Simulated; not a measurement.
# Ba, r2SCAN: a self-consistent calculation at fixed positions

Program: an electronic-structure code (development build), plane waves with its own PAW datasets. The system is an isolated atom, molecule or cluster in a periodic box.

## Input

Lengths are in Å, energies in eV and positions fractional. Keys for the starting density, mixing and convergence are left out.

```yaml
crystal:
  lattice:
    - [8.112263, 0.0, 0.0]
    - [0.0, 8.112263, 0.0]
    - [0.0, 0.0, 8.112263]
  atoms:
    - { symbol: Ba, position: [0.5, 0.5, 0.5], spin: 1.0 }
kpoints:
  mp_grid: { grid: [1, 1, 1], shift: [0.0, 0.0, 0.0] }
magnetization:
  spin_polarized: true
scf:
  occupations: { method: fermi_dirac }
hamiltonian:
  pseudopotentials: { kind: paw }
  xc: r2scan
basis:
  ecutwfc: 500
total_charge: 1
```

## Result

- Free energy: -5961.0357 eV per cell, -5961.0357 eV per atom (its zero depends on the PAW datasets)
- Energy extrapolated to zero smearing: -5961.0308 eV per cell
- Valence electrons: 9
- k-points at the start of the run: 1 (the crystal's symmetry wasn't imposed)
- Spin: collinear
- Total spin moment of the cell: about 1.0 μB

Electrons near each atom are the smooth valence density's integral over a sphere (radii in Å: Ba 1.40). The spheres may overlap, only waves up to 11 Å⁻¹ are summed, and the values aren't ionic charges. The spin moments are the program's own, from other spheres that don't overlap.

| Atom | Electrons | Spin moment, μB |
|---|---|---|
| Ba 1 | 7.18 | 0.89 |

Long-wave Fourier components of the smooth valence density, as its integral over the cell times exp(-iG·r), in electrons:

| h k l | d, Å | Re | Im |
|---|---|---|---|
| 0 0 1 | 8.112 | -7.66 | 0.00 |
| 0 1 0 | 8.112 | -7.60 | 0.00 |
| 1 0 0 | 8.112 | -7.74 | 0.00 |
| 0 1 1 | 5.736 | 6.46 | 0.00 |
| 0 1 -1 | 5.736 | 6.73 | 0.00 |
| 1 0 1 | 5.736 | 6.72 | 0.00 |
| 1 0 -1 | 5.736 | 6.68 | 0.00 |
| 1 1 0 | 5.736 | 6.68 | 0.00 |
| 1 -1 0 | 5.736 | 6.63 | 0.00 |
| 1 1 1 | 4.684 | -5.76 | 0.00 |
| 1 1 -1 | 4.684 | -5.94 | 0.00 |
| 1 -1 1 | 4.684 | -5.93 | 0.00 |
| 1 -1 -1 | 4.684 | -5.71 | 0.00 |
| 0 0 2 | 4.056 | 5.16 | 0.00 |

This state isn't known to be the ground state.
